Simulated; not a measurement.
# Ce3Au3In3, PBE: a self-consistent calculation at fixed positions

Program: an electronic-structure code (development build), plane waves with its own PAW datasets. The cell is a crystal's, with a point defect. It was generated, and needn't be a real material.

## Input

Lengths are in Å, energies in eV and positions fractional. Keys for the starting density, mixing and convergence are left out.

```yaml
crystal:
  lattice:
    - [3.896834, 6.97877, 0.015949]
    - [-3.822052, 6.935595, 0.247896]
    - [-0.128237, 0.084219, 4.324444]
  atoms:
    - { symbol: Ce, position: [0.583262, 0.422231, 0.500215] }
    - { symbol: Ce, position: [0.411051, 0.014923, 0.485832] }
    - { symbol: Ce, position: [0.017584, 0.56445, 0.502585] }
    - { symbol: Au, position: [0.989978, 0.0103, 0.509642] }
    - { symbol: In, position: [0.329757, 0.352027, 0.010411] }
    - { symbol: Au, position: [0.669245, 0.676902, 0.995501] }
    - { symbol: Au, position: [0.239971, 0.757434, 0.037504] }
    - { symbol: In, position: [0.743403, 0.998976, 0.981743] }
    - { symbol: In, position: [0.004245, 0.250901, 0.977351] }
kpoints:
  mp_grid: { grid: [3, 3, 4], shift: [0.0, 0.0, 0.5] }
magnetization:
  spin_polarized: false
scf:
  occupations: { method: fermi_dirac }
  lower_state_search: "off"
hamiltonian:
  pseudopotentials: { kind: paw }
  xc: pbe
basis:
  ecutwfc: 420
```

## Result

- Free energy: -75972.6322 eV per cell, -8441.4036 eV per atom (its zero depends on the PAW datasets)
- Energy extrapolated to zero smearing: -75972.2256 eV per cell
- Valence electrons: 132
- k-points at the start of the run: 18
- Spin: not polarised

Electrons near each atom are the smooth valence density's integral over a sphere (radii in Å: Ce 1.40, Au 1.40, In 1.40). The spheres may overlap, only waves up to 11 Å⁻¹ are summed, and the values aren't ionic charges.

| Atom | Electrons |
|---|---|
| Ce 1 | 9.26 |
| Ce 2 | 9.28 |
| Ce 3 | 9.31 |
| Au 4 | 17.82 |
| In 5 | 11.71 |
| Au 6 | 17.84 |
| Au 7 | 17.75 |
| In 8 | 11.47 |
| In 9 | 11.48 |

Long-wave Fourier components of the smooth valence density, as the integral over the cell of the density times exp(-iG·r), in electrons:

| h k l | d, Å | Re | Im |
|---|---|---|---|
| 1 1 0 | 6.953 | 11.5 | -3.32 |
| 1 0 0 | 6.778 | 8.37 | -1.39 |
| 0 1 0 | 6.706 | 7.03 | 9.18 |
| 0 0 1 | 4.316 | 21.8 | -0.83 |
| 2 1 0 | 3.995 | 21.6 | -12.5 |
| 1 2 0 | 3.950 | 20.1 | 8.38 |
| 1 -1 0 | 3.854 | 15.1 | 9.30 |
| 0 1 1 | 3.753 | -7.09 | 13.1 |
| 1 1 1 | 3.733 | -7.02 | -5.12 |
| 1 0 -1 | 3.698 | -5.55 | -3.04 |
| 1 1 -1 | 3.605 | -8.66 | -1.02 |
| 1 0 1 | 3.586 | -16.1 | 1.93 |
| 0 1 -1 | 3.518 | -14.0 | 10.2 |
| 2 2 0 | 3.476 | 11.0 | 5.22 |

This state isn't known to be the ground state. Spin polarisation was switched off, and a magnetic state may lie much lower.
